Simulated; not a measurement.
# Cr2Cl4, r2SCAN: a self-consistent calculation at fixed positions

Program: an electronic-structure code (development build), plane waves with its own PAW datasets. The cell matches entry 2310476 of the Crystallography Open Database, at 1.026 times its volume per atom.

## Input

Lengths are in Å, energies in eV and positions fractional. Keys for the starting density, mixing and convergence are left out.

```yaml
crystal:
  lattice:
    - [6.678611, 0.0, 0.0]
    - [0.0, 6.008833, 0.0]
    - [0.0, 0.0, 3.51028]
  atoms:
    - { symbol: Cr, position: [0.0, 0.0, 0.0] }
    - { symbol: Cr, position: [0.5, 0.5, 0.5] }
    - { symbol: Cl, position: [0.359, 0.27, 0.0] }
    - { symbol: Cl, position: [0.641, 0.73, 0.0] }
    - { symbol: Cl, position: [0.859, 0.23, 0.5] }
    - { symbol: Cl, position: [0.141, 0.77, 0.5] }
kpoints:
  mp_grid: { grid: [3, 3, 5], shift: [0.0, 0.0, 0.0] }
magnetization:
  spin_polarized: false
scf:
  occupations: { method: fermi_dirac }
  lower_state_search: "off"
hamiltonian:
  pseudopotentials: { kind: paw }
  xc: r2scan
basis:
  ecutwfc: 500
```

## Result

- Free energy: -11101.6825 eV per cell, -1850.2804 eV per atom (its zero depends on the PAW datasets)
- Energy extrapolated to zero smearing: -11101.4712 eV per cell
- Valence electrons: 56
- k-points at the start of the run: 12
- Spin: not polarised

Electrons near each atom are the smooth valence density's integral over a sphere (radii in Å: Cr 1.40, Cl 1.28). The spheres may overlap, only waves up to 11 Å⁻¹ are summed, and the values aren't ionic charges.

| Atom | Electrons |
|---|---|
| Cr 1 | 12.96 |
| Cr 2 | 12.96 |
| Cl 3 | 6.24 |
| Cl 4 | 6.24 |
| Cl 5 | 6.24 |
| Cl 6 | 6.24 |

Long-wave Fourier components of the smooth valence density, as its integral over the cell times exp(-iG·r), in electrons:

| h k l | d, Å | Re | Im |
|---|---|---|---|
| 1 1 0 | 4.467 | 24.1 | 0.00 |
| 1 -1 0 | 4.467 | 24.1 | 0.00 |
| 2 0 0 | 3.339 | 16.8 | 0.00 |
| 1 0 1 | 3.107 | 9.67 | 0.00 |
| 1 0 -1 | 3.107 | 9.67 | 0.00 |
| 0 1 1 | 3.031 | 16.8 | 0.00 |
| 0 1 -1 | 3.031 | 16.8 | 0.00 |
| 0 2 0 | 3.004 | 5.22 | 0.00 |
| 2 1 0 | 2.919 | 13.1 | 0.00 |
| 2 -1 0 | 2.919 | -13.1 | 0.00 |
| 1 1 1 | 2.760 | -9.33 | 0.00 |
| 1 1 -1 | 2.760 | -9.33 | 0.00 |
| 1 -1 1 | 2.760 | 9.33 | 0.00 |
| 1 -1 -1 | 2.760 | 9.33 | 0.00 |

This state isn't known to be the ground state.
